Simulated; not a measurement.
# CO2N2H4, HSE06: a self-consistent calculation at fixed positions

Program: an electronic-structure code (development build), plane waves with its own PAW datasets. The system is an isolated atom, molecule or cluster in a periodic box.

## Input

Lengths are in Å, energies in eV and positions fractional. Keys for the starting density, mixing and convergence are left out.

```yaml
crystal:
  lattice:
    - [10.409679, 0.0, 0.0]
    - [0.0, 11.182623, 0.0]
    - [0.0, 0.0, 12.790586]
  atoms:
    - { symbol: C, position: [0.462009213, 0.516250911, 0.4896837] }
    - { symbol: O, position: [0.412764454, 0.413077458, 0.541464428] }
    - { symbol: "N", position: [0.499142574, 0.378111765, 0.620058047], spin: 1.0 }
    - { symbol: O, position: [0.565494064, 0.477461907, 0.429992146] }
    - { symbol: "N", position: [0.609402125, 0.582420893, 0.37522136], spin: 1.0 }
    - { symbol: H, position: [0.492489492, 0.580819688, 0.554847413] }
    - { symbol: H, position: [0.390597875, 0.55033254, 0.44142098] }
    - { symbol: H, position: [0.504663306, 0.456143045, 0.665812601] }
    - { symbol: H, position: [0.543770652, 0.621888235, 0.334187399] }
kpoints:
  mp_grid: { grid: [1, 1, 1], shift: [0, 0, 0] }
magnetization:
  spin_polarized: true
scf:
  occupations: { method: fermi_dirac }
hamiltonian:
  pseudopotentials: { kind: paw }
  xc: hse06
basis:
  ecutwfc: 420
```

## Result

- Free energy: -2208.6985 eV per cell, -245.4109 eV per atom (its zero depends on the PAW datasets)
- Valence electrons: 30
- k-points at the start of the run: 1
- Spin: collinear
- Total spin moment of the cell: about 2.0 μB

Electrons near each atom are the smooth valence density's integral over a sphere (radii in Å: C 1.06, O 0.95, N 1.02, H 0.66). The spheres may overlap, only waves up to 11 Å⁻¹ are summed, and the values aren't ionic charges. The spin moments are the program's own, from other spheres that don't overlap.

| Atom | Electrons | Spin moment, μB |
|---|---|---|
| C 1 | 5.00 | 0.01 |
| O 2 | 5.94 | 0.08 |
| N 3 | 5.03 | 0.25 |
| O 4 | 5.92 | 0.08 |
| N 5 | 5.05 | 0.21 |
| H 6 | 0.83 | 0.00 |
| H 7 | 0.96 | 0.00 |
| H 8 | 0.93 | 0.00 |
| H 9 | 1.07 | 0.00 |

Long-wave Fourier components of the smooth valence density, as its integral over the cell times exp(-iG·r), in electrons:

| h k l | d, Å | Re | Im |
|---|---|---|---|
| 0 0 1 | 12.791 | -24.8 | -1.35 |
| 0 1 0 | 11.183 | -25.6 | -3.56 |
| 1 0 0 | 10.410 | -26.0 | 1.22 |
| 0 1 1 | 8.419 | 26.4 | 5.15 |
| 0 1 -1 | 8.419 | 16.2 | 1.37 |
| 1 0 1 | 8.074 | 25.4 | 0.32 |
| 1 0 -1 | 8.074 | 17.5 | -0.49 |
| 1 1 0 | 7.619 | 19.5 | 2.43 |
| 1 -1 0 | 7.619 | 24.8 | -4.75 |
| 1 1 1 | 6.546 | -24.1 | -3.39 |
| 1 1 -1 | 6.546 | -8.65 | -2.51 |
| 1 -1 1 | 6.546 | -19.5 | 1.69 |
| 1 -1 -1 | 6.546 | -21.6 | 4.98 |
| 0 0 2 | 6.395 | 12.8 | 2.01 |

This state isn't known to be the ground state.
